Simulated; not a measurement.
# Sn3, HSE06: a self-consistent calculation at fixed positions

Program: an electronic-structure code (development build), plane waves with its own PAW datasets. The cell is a crystal's, with a point defect. It was generated, and needn't be a real material.

## Input

Lengths are in Å, energies in eV and positions fractional. Keys for the starting density, mixing and convergence are left out.

```yaml
crystal:
  lattice:
    - [4.75123, -0.051264, -0.004859]
    - [-0.051264, 4.784991, 0.043326]
    - [-0.004859, 0.043326, 4.833713]
  atoms:
    - { symbol: Sn, position: [0.978268, 0.518003, 0.535107] }
    - { symbol: Sn, position: [0.483344, 0.975185, 0.463611] }
    - { symbol: Sn, position: [0.51919, 0.544375, 0.023934] }
kpoints:
  mp_grid: { grid: [2, 2, 2], shift: [0, 0, 0] }
magnetization:
  spin_polarized: false
scf:
  occupations: { method: fermi_dirac, width: 0.0273 }
hamiltonian:
  pseudopotentials: { kind: paw }
  xc: hse06
basis:
  ecutwfc: 420
```

## Result

The hybrid ran on the mesh above. Its free energy and density were then corrected to a 4×4×4 mesh, by adding the change that a PBE run showed between the two meshes.

- Free energy: -18083.9435 eV per cell, -6027.9812 eV per atom (its zero depends on the PAW datasets)
- Valence electrons: 42
- k-points at the start of the run: 8
- Spin: not polarised

Electrons near each atom are the smooth valence density's integral over a sphere (radii in Å: Sn 1.40). The spheres may overlap, only waves up to 11 Å⁻¹ are summed, and the values aren't ionic charges.

| Atom | Electrons |
|---|---|
| Sn 1 | 12.02 |
| Sn 2 | 12.05 |
| Sn 3 | 12.06 |

Long-wave Fourier components of the smooth valence density, as its integral over the cell times exp(-iG·r), in electrons:

| h k l | d, Å | Re | Im |
|---|---|---|---|
| 0 0 1 | 4.833 | -10.5 | -1.73 |
| 0 1 0 | 4.784 | -10.5 | 5.91 |
| 1 0 0 | 4.750 | -10.9 | 1.65 |
| 0 1 1 | 3.431 | -7.97 | -2.59 |
| 1 -1 0 | 3.408 | -8.75 | -0.33 |
| 1 0 -1 | 3.391 | -8.39 | -4.52 |
| 1 0 1 | 3.385 | -9.01 | 6.07 |
| 0 1 -1 | 3.370 | -8.83 | 2.71 |
| 1 1 0 | 3.335 | -9.18 | -5.93 |
| 1 -1 -1 | 2.804 | 21.4 | 3.67 |
| 1 -1 1 | 2.767 | 22.5 | 1.61 |
| 1 1 1 | 2.760 | 20.4 | -1.86 |
| 1 1 -1 | 2.731 | 21.9 | 0.20 |
| 0 0 2 | 2.417 | 18.1 | -1.85 |

This state isn't known to be the ground state.
